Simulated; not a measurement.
# Mo2Ni4Si6, PBE: a self-consistent calculation at fixed positions

Program: an electronic-structure code (development build), plane waves with its own PAW datasets. The cell is a known structure type with other elements put in, then strained and with its atoms displaced. It was generated, and needn't be a real material.

## Input

Lengths are in Å, energies in eV and positions fractional. Keys for the starting density, mixing and convergence are left out.

```yaml
crystal:
  lattice:
    - [3.319553, -0.014764, 0.025504]
    - [-0.038775, 8.673818, 0.043336]
    - [0.040129, 0.025963, 5.279628]
  atoms:
    - { symbol: Mo, position: [0.015506, 0.599394, 0.999648] }
    - { symbol: Mo, position: [0.994202, 0.395342, 0.527484] }
    - { symbol: Ni, position: [0.546661, 0.027022, 0.004581] }
    - { symbol: Ni, position: [0.492122, 0.974615, 0.480256] }
    - { symbol: Ni, position: [0.024259, 0.292926, 0.002243] }
    - { symbol: Ni, position: [0.023744, 0.711864, 0.520857] }
    - { symbol: Si, position: [0.472398, 0.214594, 0.674554] }
    - { symbol: Si, position: [0.518124, 0.787141, 0.184942] }
    - { symbol: Si, position: [0.513139, 0.427402, 0.185256] }
    - { symbol: Si, position: [0.48168, 0.557052, 0.66375] }
    - { symbol: Si, position: [0.981942, 0.128101, 0.325247] }
    - { symbol: Si, position: [0.979792, 0.871042, 0.86774] }
kpoints:
  mp_grid: { grid: [5, 2, 4], shift: [0.0, 0.0, 0.5] }
magnetization:
  spin_polarized: false
scf:
  occupations: { method: fermi_dirac }
  lower_state_search: "off"
hamiltonian:
  pseudopotentials: { kind: paw }
  xc: pbe
basis:
  ecutwfc: 420
```

## Result

- Free energy: -37089.4834 eV per cell, -3090.7903 eV per atom (its zero depends on the PAW datasets)
- Energy extrapolated to zero smearing: -37089.4318 eV per cell
- Valence electrons: 124
- k-points at the start of the run: 20
- Spin: not polarised

Electrons near each atom are the smooth valence density's integral over a sphere (radii in Å: Mo 1.40, Ni 1.38, Si 1.40). The spheres may overlap, only waves up to 11 Å⁻¹ are summed, and the values aren't ionic charges.

| Atom | Electrons |
|---|---|
| Mo 1 | 13.21 |
| Mo 2 | 13.43 |
| Ni 3 | 18.17 |
| Ni 4 | 18.05 |
| Ni 5 | 18.23 |
| Ni 6 | 18.09 |
| Si 7 | 3.88 |
| Si 8 | 3.90 |
| Si 9 | 4.09 |
| Si 10 | 4.37 |
| Si 11 | 3.83 |
| Si 12 | 3.93 |

Long-wave Fourier components of the smooth valence density, as its integral over the cell times exp(-iG·r), in electrons:

| h k l | d, Å | Re | Im |
|---|---|---|---|
| 0 1 0 | 8.673 | 4.69 | -0.68 |
| 0 0 1 | 5.279 | 0.53 | 0.79 |
| 0 1 1 | 4.530 | -1.27 | -24.4 |
| 0 1 -1 | 4.489 | 1.01 | -15.4 |
| 0 2 0 | 4.337 | 7.08 | 1.05 |
| 0 2 1 | 3.368 | 1.39 | -11.8 |
| 0 2 -1 | 3.335 | 0.06 | -5.59 |
| 1 0 0 | 3.319 | 14.7 | -1.19 |
| 1 -1 0 | 3.109 | -44.4 | 5.03 |
| 1 1 0 | 3.091 | -42.0 | 4.98 |
| 0 3 0 | 2.891 | 43.9 | -1.07 |
| 1 0 1 | 2.829 | 1.60 | 8.47 |
| 1 0 -1 | 2.791 | 0.31 | -1.04 |
| 1 -1 1 | 2.692 | 5.80 | 17.6 |

This state isn't known to be the ground state.
